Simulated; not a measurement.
# MnAg, PBE: a self-consistent calculation at fixed positions

Program: an electronic-structure code (development build), plane waves with its own PAW datasets. The cell is a known structure type with other elements put in, then strained and with its atoms displaced. It was generated, and needn't be a real material.

## Input

Lengths are in Å, energies in eV and positions fractional. Keys for the starting density, mixing and convergence are left out.

```yaml
crystal:
  lattice:
    - [3.269279, 0.016959, -0.032232]
    - [0.016959, 3.24334, 0.022248]
    - [-0.032232, 0.022248, 3.268702]
  atoms:
    - { symbol: Mn, position: [0.4826, 0.527265, 0.476578] }
    - { symbol: Ag, position: [0.015268, 0.964043, 0.04656] }
kpoints:
  mp_grid: { grid: [6, 6, 6], shift: [0.5, 0.5, 0.5] }
magnetization:
  spin_polarized: false
scf:
  occupations: { method: gaussian, width: 0.0175 }
  lower_state_search: "off"
hamiltonian:
  pseudopotentials: { kind: paw }
  xc: pbe
basis:
  ecutwfc: 420
```

## Result

- Free energy: -11486.7131 eV per cell, -5743.3566 eV per atom (its zero depends on the PAW datasets)
- Energy extrapolated to zero smearing: -11486.7124 eV per cell
- Valence electrons: 34
- k-points at the start of the run: 108
- Spin: not polarised

Electrons near each atom are the smooth valence density's integral over a sphere (radii in Å: Mn 1.40, Ag 1.40). The spheres may overlap, only waves up to 11 Å⁻¹ are summed, and the values aren't ionic charges.

| Atom | Electrons |
|---|---|
| Mn 1 | 14.13 |
| Ag 2 | 18.13 |

Long-wave Fourier components of the smooth valence density, as its integral over the cell times exp(-iG·r), in electrons:

| h k l | d, Å | Re | Im |
|---|---|---|---|
| 1 0 0 | 3.269 | 2.48 | -2.48 |
| 0 0 1 | 3.268 | 2.03 | -5.47 |
| 0 1 0 | 3.243 | 2.28 | 4.85 |
| 1 0 -1 | 2.334 | 18.5 | 1.63 |
| 0 1 1 | 2.318 | 18.5 | -0.87 |
| 1 1 0 | 2.314 | 18.4 | 0.76 |
| 1 -1 0 | 2.290 | 17.5 | -0.76 |
| 1 0 1 | 2.288 | 17.3 | -1.57 |
| 0 1 -1 | 2.286 | 16.5 | 2.21 |
| 1 -1 -1 | 1.897 | 0.67 | -1.18 |
| 1 1 -1 | 1.893 | 0.09 | 4.63 |
| 1 1 1 | 1.885 | 0.52 | -1.84 |
| 1 -1 1 | 1.855 | -0.20 | -7.16 |
| 2 0 0 | 1.634 | 11.7 | 0.15 |

This state isn't known to be the ground state.
